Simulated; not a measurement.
# Mo2CrO8Rb, r2SCAN: a self-consistent calculation at fixed positions

Program: an electronic-structure code (development build), plane waves with its own PAW datasets. The cell is a known structure type with other elements put in, at an estimated volume. It was generated, and needn't be a real material.

## Input

Lengths are in Å, energies in eV and positions fractional. Keys for the starting density, mixing and convergence are left out.

```yaml
crystal:
  lattice:
    - [5.67230041, 0.0, 0.0]
    - [-2.8361497, 4.91236066, 0.0]
    - [0.0, 0.0, 7.99051012]
  atoms:
    - { symbol: Mo, position: [0.6667, 0.3333, 0.28729] }
    - { symbol: Mo, position: [0.3333, 0.6667, 0.71271] }
    - { symbol: Cr, position: [0.0, 0.0, 0.5] }
    - { symbol: O, position: [0.6667, 0.3333, 0.0735] }
    - { symbol: O, position: [0.3333, 0.6667, 0.9265] }
    - { symbol: Rb, position: [0.0, 0.0, 0.0] }
    - { symbol: O, position: [0.1627, 0.8373, 0.6445] }
    - { symbol: O, position: [0.1627, 0.3254, 0.6445] }
    - { symbol: O, position: [0.6746, 0.8373, 0.6445] }
    - { symbol: O, position: [0.8373, 0.1627, 0.3555] }
    - { symbol: O, position: [0.3254, 0.1627, 0.3555] }
    - { symbol: O, position: [0.8373, 0.6746, 0.3555] }
kpoints:
  mp_grid: { grid: [4, 4, 3], shift: [0.0, 0.0, 0.5] }
magnetization:
  spin_polarized: false
scf:
  occupations: { method: fermi_dirac, width: 0.0166 }
  lower_state_search: "off"
hamiltonian:
  pseudopotentials: { kind: paw }
  xc: r2scan
basis:
  ecutwfc: 500
```

## Result

- Free energy: -21148.0856 eV per cell, -1762.3405 eV per atom (its zero depends on the PAW datasets)
- Energy extrapolated to zero smearing: -21148.0731 eV per cell
- Valence electrons: 99
- k-points at the start of the run: 17
- Spin: not polarised

Electrons near each atom are the smooth valence density's integral over a sphere (radii in Å: Mo 1.40, Cr 1.40, O 0.95, Rb 1.40). The spheres may overlap, only waves up to 11 Å⁻¹ are summed, and the values aren't ionic charges.

| Atom | Electrons |
|---|---|
| Mo 1 | 14.63 |
| Mo 2 | 14.63 |
| Cr 3 | 13.95 |
| O 4 | 5.76 |
| O 5 | 5.76 |
| Rb 6 | 7.43 |
| O 7 | 5.80 |
| O 8 | 5.80 |
| O 9 | 5.80 |
| O 10 | 5.80 |
| O 11 | 5.80 |
| O 12 | 5.80 |

Long-wave Fourier components of the smooth valence density, as its integral over the cell times exp(-iG·r), in electrons:

| h k l | d, Å | Re | Im |
|---|---|---|---|
| 0 0 1 | 7.990 | -21.9 | 0.00 |
| 0 1 0 | 4.912 | 8.31 | 0.00 |
| 1 0 0 | 4.912 | 8.31 | 0.00 |
| 1 -1 0 | 4.912 | 8.29 | 0.00 |
| 0 1 1 | 4.185 | -38.5 | 0.00 |
| 0 1 -1 | 4.185 | 15.8 | 0.00 |
| 1 0 1 | 4.185 | 15.8 | 0.00 |
| 1 0 -1 | 4.185 | -38.5 | 0.00 |
| 1 -1 1 | 4.185 | -38.5 | 0.00 |
| 1 -1 -1 | 4.185 | 15.8 | 0.00 |
| 0 0 2 | 3.995 | -1.77 | 0.00 |
| 0 1 2 | 3.099 | 23.4 | 0.00 |
| 0 1 -2 | 3.099 | 9.51 | 0.00 |
| 1 0 2 | 3.099 | 9.51 | 0.00 |

This state isn't known to be the ground state.
